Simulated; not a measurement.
# Mn2H2, HSE06: a self-consistent calculation at fixed positions

Program: an electronic-structure code (development build), plane waves with its own PAW datasets. The cell is a known structure type with other elements put in, at an estimated volume. It was generated, and needn't be a real material.

## Input

Lengths are in Å, energies in eV and positions fractional. Keys for the starting density, mixing and convergence are left out.

```yaml
crystal:
  lattice:
    - [1.466897, 2.540739, 0.0]
    - [-1.466897, 2.540739, 0.0]
    - [0.0, 0.0, 4.679062]
  atoms:
    - { symbol: Mn, position: [0.33333, 0.33334, 0.0], spin: 4.5 }
    - { symbol: Mn, position: [0.66666, 0.66667, 0.5], spin: 4.5 }
    - { symbol: H, position: [0.33333, 0.33334, 0.385], spin: 0.0 }
    - { symbol: H, position: [0.66666, 0.66667, 0.885], spin: 0.0 }
kpoints:
  mp_grid: { grid: [7, 7, 4], shift: [0, 0, 0] }
magnetization:
  spin_polarized: true
scf:
  occupations: { method: gaussian, width: 0.0425 }
hamiltonian:
  pseudopotentials: { kind: paw }
  xc: hse06
basis:
  ecutwfc: 420
```

## Result

- Free energy: -7827.7813 eV per cell, -1956.9453 eV per atom (its zero depends on the PAW datasets)
- Energy extrapolated to zero smearing: -7827.7811 eV per cell
- Valence electrons: 32
- k-points at the start of the run: 24
- Spin: collinear
- Total spin moment of the cell: about 8.0 μB

Electrons near each atom are the smooth valence density's integral over a sphere (radii in Å: Mn 1.40, H 0.66). The spheres may overlap, only waves up to 11 Å⁻¹ are summed, and the values aren't ionic charges. The spin moments are the program's own, from other spheres that don't overlap.

| Atom | Electrons | Spin moment, μB |
|---|---|---|
| Mn 1 | 14.48 | 3.31 |
| Mn 2 | 14.48 | 3.31 |
| H 3 | 0.78 | 0.00 |
| H 4 | 0.78 | 0.00 |

Long-wave Fourier components of the smooth valence density, as the integral over the cell of the density times exp(-iG·r), in electrons:

| h k l | d, Å | Re | Im |
|---|---|---|---|
| 1 1 0 | 2.541 | -9.83 | 0.00 |
| 0 1 0 | 2.541 | -9.83 | 0.00 |
| 1 0 0 | 2.541 | -9.83 | 0.00 |
| 0 0 2 | 2.340 | 17.5 | 1.10 |
| 1 1 1 | 2.233 | 0.62 | 13.8 |
| 1 1 -1 | 2.233 | -0.62 | 13.8 |
| 0 1 1 | 2.233 | -0.62 | -13.8 |
| 0 1 -1 | 2.233 | 0.62 | -13.8 |
| 1 0 1 | 2.233 | -0.62 | -13.8 |
| 1 0 -1 | 2.233 | 0.62 | -13.8 |
| 1 1 2 | 1.721 | -6.49 | -0.37 |
| 1 1 -2 | 1.721 | -6.49 | 0.37 |
| 0 1 2 | 1.721 | -6.49 | -0.37 |
| 0 1 -2 | 1.721 | -6.49 | 0.37 |

This state isn't known to be the ground state.
